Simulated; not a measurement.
# Sb4Ce4Te4, PBE: a self-consistent calculation at fixed positions

Program: an electronic-structure code (development build), plane waves with its own PAW datasets. The cell is a crystal's, with a point defect. It was generated, and needn't be a real material.

## Input

Lengths are in Å, energies in eV and positions fractional. Keys for the starting density, mixing and convergence are left out.

```yaml
crystal:
  lattice:
    - [18.840993, 0.082347, 0.027416]
    - [0.018822, 4.346976, -0.029492]
    - [0.006287, -0.029587, 4.33645]
  atoms:
    - { symbol: Sb, position: [0.507425, 0.702635, 0.254502] }
    - { symbol: Ce, position: [0.997026, 0.253273, 0.707394] }
    - { symbol: Sb, position: [0.010584, 0.756776, 0.243729] }
    - { symbol: Sb, position: [0.500054, 0.275418, 0.701207] }
    - { symbol: Sb, position: [0.354194, 0.18825, 0.296119] }
    - { symbol: Ce, position: [0.146198, 0.733553, 0.737173] }
    - { symbol: Ce, position: [0.862779, 0.332723, 0.204286] }
    - { symbol: Ce, position: [0.644073, 0.782978, 0.73414] }
    - { symbol: Te, position: [0.178067, 0.269848, 0.197025] }
    - { symbol: Te, position: [0.317064, 0.775072, 0.785288] }
    - { symbol: Te, position: [0.686652, 0.248971, 0.24232] }
    - { symbol: Te, position: [0.812588, 0.728126, 0.711752] }
kpoints:
  mp_grid: { grid: [1, 4, 4], shift: [0.5, 0.5, 0.5] }
magnetization:
  spin_polarized: false
scf:
  occupations: { method: fermi_dirac }
  lower_state_search: "off"
hamiltonian:
  pseudopotentials: { kind: paw }
  xc: pbe
basis:
  ecutwfc: 420
```

## Result

- Free energy: -80168.2942 eV per cell, -6680.6912 eV per atom (its zero depends on the PAW datasets)
- Energy extrapolated to zero smearing: -80167.7926 eV per cell
- Valence electrons: 172
- k-points at the start of the run: 8
- Spin: not polarised

Electrons near each atom are the smooth valence density's integral over a sphere (radii in Å: Sb 1.40, Ce 1.40, Te 1.40). The spheres may overlap, only waves up to 11 Å⁻¹ are summed, and the values aren't ionic charges.

| Atom | Electrons |
|---|---|
| Sb 1 | 13.12 |
| Ce 2 | 9.47 |
| Sb 3 | 13.32 |
| Sb 4 | 13.11 |
| Sb 5 | 12.90 |
| Ce 6 | 9.40 |
| Ce 7 | 9.43 |
| Ce 8 | 9.32 |
| Te 9 | 14.21 |
| Te 10 | 14.10 |
| Te 11 | 14.22 |
| Te 12 | 14.26 |

Long-wave Fourier components of the smooth valence density, as the integral over the cell of the density times exp(-iG·r), in electrons:

| h k l | d, Å | Re | Im |
|---|---|---|---|
| 1 0 0 | 18.840 | -4.25 | -2.48 |
| 2 0 0 | 9.420 | 1.74 | -0.12 |
| 3 0 0 | 6.280 | -0.10 | -3.20 |
| 4 0 0 | 4.710 | 6.61 | -5.56 |
| 0 1 0 | 4.346 | -4.69 | 1.16 |
| 0 0 1 | 4.336 | -3.34 | -8.14 |
| 1 1 0 | 4.243 | -5.70 | -0.45 |
| 1 0 1 | 4.228 | 2.15 | -6.61 |
| 1 -1 0 | 4.227 | -0.24 | -12.2 |
| 1 0 -1 | 4.223 | 7.61 | -1.73 |
| 2 1 0 | 3.960 | -7.68 | 4.81 |
| 2 0 1 | 3.943 | -13.4 | -8.53 |
| 2 0 -1 | 3.934 | 0.29 | 1.64 |
| 2 -1 0 | 3.934 | -1.16 | -1.99 |

This state isn't known to be the ground state. Spin polarisation was switched off, and a magnetic state may lie much lower.
